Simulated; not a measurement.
# CePt2Si2, PBE0: a self-consistent calculation at fixed positions

Program: an electronic-structure code (development build), plane waves with its own PAW datasets. The cell is a known structure type with other elements put in, at an estimated volume. It was generated, and needn't be a real material.

## Input

Lengths are in Å, energies in eV and positions fractional. Keys for the starting density, mixing and convergence are left out.

```yaml
crystal:
  lattice:
    - [0.0, 4.136017, 0.0]
    - [4.136017, 0.0, 0.0]
    - [2.068008, 2.068008, -5.144273]
  atoms:
    - { symbol: Ce, position: [0.0, 0.0, 0.0] }
    - { symbol: Pt, position: [0.75, 0.25, 0.5] }
    - { symbol: Pt, position: [0.25, 0.75, 0.5] }
    - { symbol: Si, position: [0.3758, 0.3758, 0.2484] }
    - { symbol: Si, position: [0.6242, 0.6242, 0.7516] }
kpoints:
  mp_grid: { grid: [3, 3, 2], shift: [0, 0, 0] }
magnetization:
  spin_polarized: false
scf:
  occupations: { method: gaussian, width: 0.2428 }
hamiltonian:
  pseudopotentials: { kind: paw }
  xc: pbe0
basis:
  ecutwfc: 420
```

## Result

The hybrid ran on the mesh above. Its free energy and density were then corrected to a 5×5×4 mesh, by adding the change that a PBE run showed between the two meshes.

- Free energy: -32900.2853 eV per cell, -6580.0571 eV per atom (its zero depends on the PAW datasets)
- Valence electrons: 56
- k-points at the start of the run: 8
- Spin: not polarised

Electrons near each atom are the smooth valence density's integral over a sphere (radii in Å: Ce 1.40, Pt 1.40, Si 1.40). The spheres may overlap, only waves up to 11 Å⁻¹ are summed, and the values aren't ionic charges.

| Atom | Electrons |
|---|---|
| Ce 1 | 9.20 |
| Pt 2 | 17.30 |
| Pt 3 | 17.30 |
| Si 4 | 3.78 |
| Si 5 | 3.78 |

Long-wave Fourier components of the smooth valence density, as its integral over the cell times exp(-iG·r), in electrons:

| h k l | d, Å | Re | Im |
|---|---|---|---|
| 0 0 1 | 5.144 | -21.6 | 0.00 |
| 0 1 0 | 3.837 | 3.75 | 0.00 |
| 0 1 1 | 3.837 | 3.74 | 0.00 |
| 1 0 0 | 3.837 | 3.75 | 0.00 |
| 1 0 1 | 3.837 | 3.74 | 0.00 |
| 1 1 1 | 2.925 | -15.2 | 0.00 |
| 1 -1 0 | 2.925 | -15.2 | 0.00 |
| 0 1 2 | 2.640 | 4.33 | 0.00 |
| 0 1 -1 | 2.640 | 4.35 | 0.00 |
| 1 0 -1 | 2.640 | 4.35 | 0.00 |
| 1 0 2 | 2.640 | 4.33 | 0.00 |
| 0 0 2 | 2.572 | 20.4 | 0.00 |
| 1 1 0 | 2.542 | 21.3 | 0.00 |
| 1 1 2 | 2.542 | 21.3 | 0.00 |

This state isn't known to be the ground state.
